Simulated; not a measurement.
# F6CdNi, PBE: a self-consistent calculation at fixed positions

Program: an electronic-structure code (development build), plane waves with its own PAW datasets. The cell is disordered. It was generated, and needn't be a real material.

## Input

Lengths are in Å, energies in eV and positions fractional. Keys for the starting density, mixing and convergence are left out.

```yaml
crystal:
  lattice:
    - [4.552461, -0.422313, -0.423064]
    - [-0.388333, 4.570536, -0.030053]
    - [-0.123541, 0.618775, 5.603754]
  atoms:
    - { symbol: F, position: [0.447458, 0.210734, 0.54881] }
    - { symbol: F, position: [0.602484, 0.255022, 0.905173] }
    - { symbol: F, position: [0.313418, 0.841667, 0.365189] }
    - { symbol: F, position: [0.718483, 0.772392, 0.193622] }
    - { symbol: F, position: [0.336733, 0.870232, 0.004993] }
    - { symbol: F, position: [0.249747, 0.495499, 0.69826] }
    - { symbol: Cd, position: [0.810912, 0.814754, 0.718998] }
    - { symbol: Ni, position: [0.980561, 0.31607, 0.279293] }
kpoints:
  mp_grid: { grid: [4, 4, 3], shift: [0.5, 0.5, 0.0] }
magnetization:
  spin_polarized: false
scf:
  occupations: { method: fermi_dirac }
  lower_state_search: "off"
hamiltonian:
  pseudopotentials: { kind: paw }
  xc: pbe
basis:
  ecutwfc: 420
```

## Result

- Free energy: -18929.4323 eV per cell, -2366.1790 eV per atom (its zero depends on the PAW datasets)
- Energy extrapolated to zero smearing: -18929.1617 eV per cell
- Valence electrons: 80
- k-points at the start of the run: 24
- Spin: not polarised

Electrons near each atom are the smooth valence density's integral over a sphere (radii in Å: F 0.96, Cd 1.40, Ni 1.38). The spheres may overlap, only waves up to 11 Å⁻¹ are summed, and the values aren't ionic charges.

| Atom | Electrons |
|---|---|
| F 1 | 6.48 |
| F 2 | 6.50 |
| F 3 | 6.46 |
| F 4 | 6.52 |
| F 5 | 6.45 |
| F 6 | 6.50 |
| Cd 7 | 18.16 |
| Ni 8 | 16.47 |

Long-wave Fourier components of the smooth valence density, as its integral over the cell times exp(-iG·r), in electrons:

| h k l | d, Å | Re | Im |
|---|---|---|---|
| 0 0 1 | 5.576 | -4.67 | 1.66 |
| 0 1 0 | 4.500 | 3.78 | 4.34 |
| 1 0 0 | 4.495 | 3.46 | 7.38 |
| 1 0 -1 | 3.699 | 2.10 | 14.4 |
| 0 1 1 | 3.657 | -9.43 | 6.34 |
| 1 -1 0 | 3.478 | -1.30 | 7.56 |
| 0 1 -1 | 3.365 | 13.9 | 0.51 |
| 1 0 1 | 3.329 | -10.1 | -5.71 |
| 1 -1 -1 | 3.171 | -15.6 | -20.6 |
| 1 1 0 | 2.947 | -13.7 | 0.83 |
| 0 0 2 | 2.788 | -21.3 | 0.06 |
| 1 -1 1 | 2.772 | 6.41 | 14.5 |
| 1 1 -1 | 2.622 | 37.3 | -2.43 |
| 1 1 1 | 2.590 | -26.4 | -5.39 |

This state isn't known to be the ground state.
